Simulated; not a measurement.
# F6NaMnCs2, a composed functional: a self-consistent calculation at fixed positions

Program: an electronic-structure code (development build), plane waves with its own PAW datasets. The cell matches entry 1535062 of the Crystallography Open Database, at 1.037 times its volume per atom.

## Input

Lengths are in Å, energies in eV and positions fractional. Keys for the starting density, mixing and convergence are left out.

```yaml
crystal:
  lattice:
    - [0.0, 4.434167, 4.434167]
    - [4.434167, 0.0, 4.434167]
    - [4.434167, 4.434167, 0.0]
  atoms:
    - { symbol: F, position: [0.785, 0.215, 0.215] }
    - { symbol: F, position: [0.215, 0.785, 0.215] }
    - { symbol: F, position: [0.215, 0.785, 0.785] }
    - { symbol: F, position: [0.785, 0.215, 0.785] }
    - { symbol: F, position: [0.215, 0.215, 0.785] }
    - { symbol: F, position: [0.785, 0.785, 0.215] }
    - { symbol: Na, position: [0.5, 0.5, 0.5] }
    - { symbol: Mn, position: [0.0, 0.0, 0.0] }
    - { symbol: Cs, position: [0.25, 0.25, 0.25] }
    - { symbol: Cs, position: [0.75, 0.75, 0.75] }
kpoints:
  mp_grid: { grid: [4, 4, 4], shift: [0.0, 0.0, 0.0] }
magnetization:
  spin_polarized: false
scf:
  occupations: { method: fermi_dirac }
  lower_state_search: "off"
hamiltonian:
  pseudopotentials: { kind: paw }
  xc: { exchange: r2scan, correlation: pbesol }
basis:
  ecutwfc: 500
```

## Result

- Free energy: -21668.5645 eV per cell, -2166.8565 eV per atom (its zero depends on the PAW datasets)
- Energy extrapolated to zero smearing: -21668.3746 eV per cell
- Valence electrons: 84
- k-points at the start of the run: 8
- Spin: not polarised

Electrons near each atom are the smooth valence density's integral over a sphere (radii in Å: F 0.96, Na 1.40, Mn 1.40, Cs 1.40). The spheres may overlap, only waves up to 11 Å⁻¹ are summed, and the values aren't ionic charges.

| Atom | Electrons |
|---|---|
| F 1 | 6.76 |
| F 2 | 6.76 |
| F 3 | 6.76 |
| F 4 | 6.76 |
| F 5 | 6.76 |
| F 6 | 6.76 |
| Na 7 | 8.17 |
| Mn 8 | 15.44 |
| Cs 9 | 6.70 |
| Cs 10 | 6.70 |

Long-wave Fourier components of the smooth valence density, as its integral over the cell times exp(-iG·r), in electrons:

| h k l | d, Å | Re | Im |
|---|---|---|---|
| 0 0 1 | 5.120 | 13.6 | 0.00 |
| 0 1 0 | 5.120 | 13.6 | 0.00 |
| 1 0 0 | 5.120 | 13.6 | 0.00 |
| 1 1 1 | 5.120 | 13.6 | 0.00 |
| 0 1 1 | 4.434 | 23.2 | 0.00 |
| 1 0 1 | 4.434 | 23.2 | 0.00 |
| 1 1 0 | 4.434 | 23.2 | 0.00 |
| 0 1 -1 | 3.135 | 14.5 | 0.00 |
| 1 0 -1 | 3.135 | 14.5 | 0.00 |
| 1 1 2 | 3.135 | 14.5 | 0.00 |
| 1 2 1 | 3.135 | 14.5 | 0.00 |
| 1 -1 0 | 3.135 | 14.5 | 0.00 |
| 2 1 1 | 3.135 | 14.5 | 0.00 |
| 0 1 2 | 2.674 | 1.31 | 0.00 |

This state isn't known to be the ground state.
